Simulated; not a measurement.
# TiOs2, HSE06: a self-consistent calculation at fixed positions

Program: an electronic-structure code (development build), plane waves with its own PAW datasets. The cell is a known structure type with other elements put in, at an estimated volume. It was generated, and needn't be a real material.

## Input

Lengths are in Å, energies in eV and positions fractional. Keys for the starting density, mixing and convergence are left out.

```yaml
crystal:
  lattice:
    - [0.0, 2.795216, 2.795216]
    - [2.795216, 0.0, 2.795216]
    - [2.795216, 2.795216, 0.0]
  atoms:
    - { symbol: Ti, position: [0.0, 0.0, 0.0] }
    - { symbol: Os, position: [0.25, 0.25, 0.25] }
    - { symbol: Os, position: [0.75, 0.75, 0.75] }
kpoints:
  mp_grid: { grid: [3, 3, 3], shift: [0, 0, 0] }
magnetization:
  spin_polarized: false
scf:
  occupations: { method: gaussian, width: 0.0105 }
hamiltonian:
  pseudopotentials: { kind: paw }
  xc: hse06
basis:
  ecutwfc: 420
```

## Result

The hybrid ran on the mesh above. Its free energy and density were then corrected to a 6×6×6 mesh, by adding the change that a PBE run showed between the two meshes.

- Free energy: -25268.1925 eV per cell, -8422.7308 eV per atom (its zero depends on the PAW datasets)
- Valence electrons: 44
- k-points at the start of the run: 4
- Spin: not polarised

Electrons near each atom are the smooth valence density's integral over a sphere (radii in Å: Ti 1.40, Os 1.40). The spheres may overlap, only waves up to 11 Å⁻¹ are summed, and the values aren't ionic charges.

| Atom | Electrons |
|---|---|
| Ti 1 | 12.44 |
| Os 2 | 15.30 |
| Os 3 | 15.30 |

Long-wave Fourier components of the smooth valence density, as its integral over the cell times exp(-iG·r), in electrons:

| h k l | d, Å | Re | Im |
|---|---|---|---|
| 0 0 1 | 3.228 | 7.75 | 0.00 |
| 0 1 0 | 3.228 | 7.75 | 0.00 |
| 1 0 0 | 3.228 | 7.75 | 0.00 |
| 1 1 1 | 3.228 | 7.75 | 0.00 |
| 0 1 1 | 2.795 | -9.88 | 0.00 |
| 1 0 1 | 2.795 | -9.88 | 0.00 |
| 1 1 0 | 2.795 | -9.88 | 0.00 |
| 0 1 -1 | 1.976 | 14.7 | 0.00 |
| 1 0 -1 | 1.976 | 14.7 | 0.00 |
| 1 1 2 | 1.976 | 14.7 | 0.00 |
| 1 2 1 | 1.976 | 14.7 | 0.00 |
| 1 -1 0 | 1.976 | 14.7 | 0.00 |
| 2 1 1 | 1.976 | 14.7 | 0.00 |
| 0 1 2 | 1.686 | 3.59 | 0.00 |

This state isn't known to be the ground state.
